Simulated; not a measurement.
# Ca2Pt2O6, a composed functional: a self-consistent calculation at fixed positions

Program: an electronic-structure code (development build), plane waves with its own PAW datasets. The cell is strained, with displaced atoms. It was generated, and needn't be a real material.

## Input

Lengths are in Å, energies in eV and positions fractional. Keys for the starting density, mixing and convergence are left out.

```yaml
crystal:
  lattice:
    - [3.096823, 0.016115, -0.011213]
    - [1.522843, -4.980971, 0.021194]
    - [0.026365, 0.039718, -7.293981]
  atoms:
    - { symbol: Ca, position: [0.25013, 0.508358, 0.772812] }
    - { symbol: Ca, position: [0.706835, 0.503764, 0.286264] }
    - { symbol: Pt, position: [0.015881, 0.00686, 0.983359] }
    - { symbol: Pt, position: [0.06436, 0.006716, 0.524527] }
    - { symbol: O, position: [0.897563, 0.14108, 0.789029] }
    - { symbol: O, position: [0.10594, 0.7689, 0.263668] }
    - { symbol: O, position: [0.59666, 0.734423, 0.966302] }
    - { symbol: O, position: [0.444539, 0.21863, 0.464498] }
    - { symbol: O, position: [0.442242, 0.240038, 0.032354] }
    - { symbol: O, position: [0.655805, 0.77408, 0.543563] }
kpoints:
  mp_grid: { grid: [4, 2, 2], shift: [0, 0, 0] }
magnetization:
  spin_polarized: false
scf:
  occupations: { method: cold, width: 0.0105 }
hamiltonian:
  pseudopotentials: { kind: paw }
  xc:
    exchange: pbe
    correlation: pbe
    exx: [{ coeff: 0.204, omega: 0.416 }, { coeff: 0.082 }]
basis:
  ecutwfc: 420
```

## Result

The hybrid ran on the mesh above. Its free energy and density were then corrected to a 6×4×3 mesh, by adding the change that a PBE run showed between the two meshes.

- Free energy: -32080.7249 eV per cell, -3208.0725 eV per atom (its zero depends on the PAW datasets)
- Valence electrons: 92
- k-points at the start of the run: 12
- Spin: not polarised

Electrons near each atom are the smooth valence density's integral over a sphere (radii in Å: Ca 1.40, Pt 1.40, O 0.95). The spheres may overlap, only waves up to 11 Å⁻¹ are summed, and the values aren't ionic charges.

| Atom | Electrons |
|---|---|
| Ca 1 | 8.63 |
| Ca 2 | 9.00 |
| Pt 3 | 18.53 |
| Pt 4 | 17.79 |
| O 5 | 6.22 |
| O 6 | 5.70 |
| O 7 | 5.73 |
| O 8 | 5.85 |
| O 9 | 5.79 |
| O 10 | 5.83 |

Long-wave Fourier components of the smooth valence density, as the integral over the cell of the density times exp(-iG·r), in electrons:

| h k l | d, Å | Re | Im |
|---|---|---|---|
| 0 0 1 | 7.293 | 0.34 | 4.36 |
| 0 1 0 | 4.989 | 19.4 | 0.70 |
| 0 1 -1 | 4.138 | -4.97 | -7.15 |
| 0 1 1 | 4.097 | 3.86 | 4.34 |
| 0 0 2 | 3.647 | 20.1 | 6.40 |
| 1 0 0 | 2.966 | 11.1 | -2.33 |
| 0 1 -2 | 2.959 | 27.5 | 1.13 |
| 1 1 0 | 2.949 | 18.6 | -1.70 |
| 0 1 2 | 2.929 | 29.8 | -6.79 |
| 1 0 1 | 2.757 | 4.16 | 4.78 |
| 1 0 -1 | 2.738 | -3.15 | -3.37 |
| 1 1 1 | 2.737 | 1.02 | 4.33 |
| 1 1 -1 | 2.731 | 5.90 | 0.79 |
| 0 2 0 | 2.494 | 7.22 | -6.73 |

This state isn't known to be the ground state.
